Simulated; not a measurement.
# LuHg, a composed functional: a self-consistent calculation at fixed positions

Program: an electronic-structure code (development build), plane waves with its own PAW datasets. The cell is a known structure type with other elements put in, at an estimated volume. It was generated, and needn't be a real material.

## Input

Lengths are in Å, energies in eV and positions fractional. Keys for the starting density, mixing and convergence are left out.

```yaml
crystal:
  lattice:
    - [3.837578, 0.0, 0.0]
    - [0.0, 3.837578, 0.0]
    - [0.0, 0.0, 3.837578]
  atoms:
    - { symbol: Lu, position: [0.0, 0.0, 0.0] }
    - { symbol: Hg, position: [0.5, 0.5, 0.5] }
kpoints:
  mp_grid: { grid: [3, 3, 3], shift: [0, 0, 0] }
magnetization:
  spin_polarized: false
scf:
  occupations: { method: fermi_dirac }
hamiltonian:
  pseudopotentials: { kind: paw }
  xc:
    exchange: pbe
    correlation: pbe
    exx: { coeff: 0.142, omega: 0.207 }
basis:
  ecutwfc: 420
```

## Result

The hybrid ran on the mesh above. Its free energy and density were then corrected to a 5×5×5 mesh, by adding the change that a PBE run showed between the two meshes.

- Free energy: -28548.2711 eV per cell, -14274.1355 eV per atom (its zero depends on the PAW datasets)
- Valence electrons: 45
- k-points at the start of the run: 4
- Spin: not polarised

Electrons near each atom are the smooth valence density's integral over a sphere (radii in Å: Lu 1.40, Hg 1.40). The spheres may overlap, only waves up to 11 Å⁻¹ are summed, and the values aren't ionic charges.

| Atom | Electrons |
|---|---|
| Lu 1 | 22.63 |
| Hg 2 | 18.57 |

Long-wave Fourier components of the smooth valence density, as its integral over the cell times exp(-iG·r), in electrons:

| h k l | d, Å | Re | Im |
|---|---|---|---|
| 0 0 1 | 3.838 | 4.43 | 0.00 |
| 0 1 0 | 3.838 | 4.43 | 0.00 |
| 1 0 0 | 3.838 | 4.43 | 0.00 |
| 0 1 1 | 2.714 | 27.4 | 0.00 |
| 0 1 -1 | 2.714 | 27.4 | 0.00 |
| 1 0 1 | 2.714 | 27.4 | 0.00 |
| 1 0 -1 | 2.714 | 27.4 | 0.00 |
| 1 1 0 | 2.714 | 27.4 | 0.00 |
| 1 -1 0 | 2.714 | 27.4 | 0.00 |
| 1 1 1 | 2.216 | 4.97 | 0.00 |
| 1 1 -1 | 2.216 | 4.97 | 0.00 |
| 1 -1 1 | 2.216 | 4.97 | 0.00 |
| 1 -1 -1 | 2.216 | 4.97 | 0.00 |
| 0 0 2 | 1.919 | 19.3 | 0.00 |

This state isn't known to be the ground state.
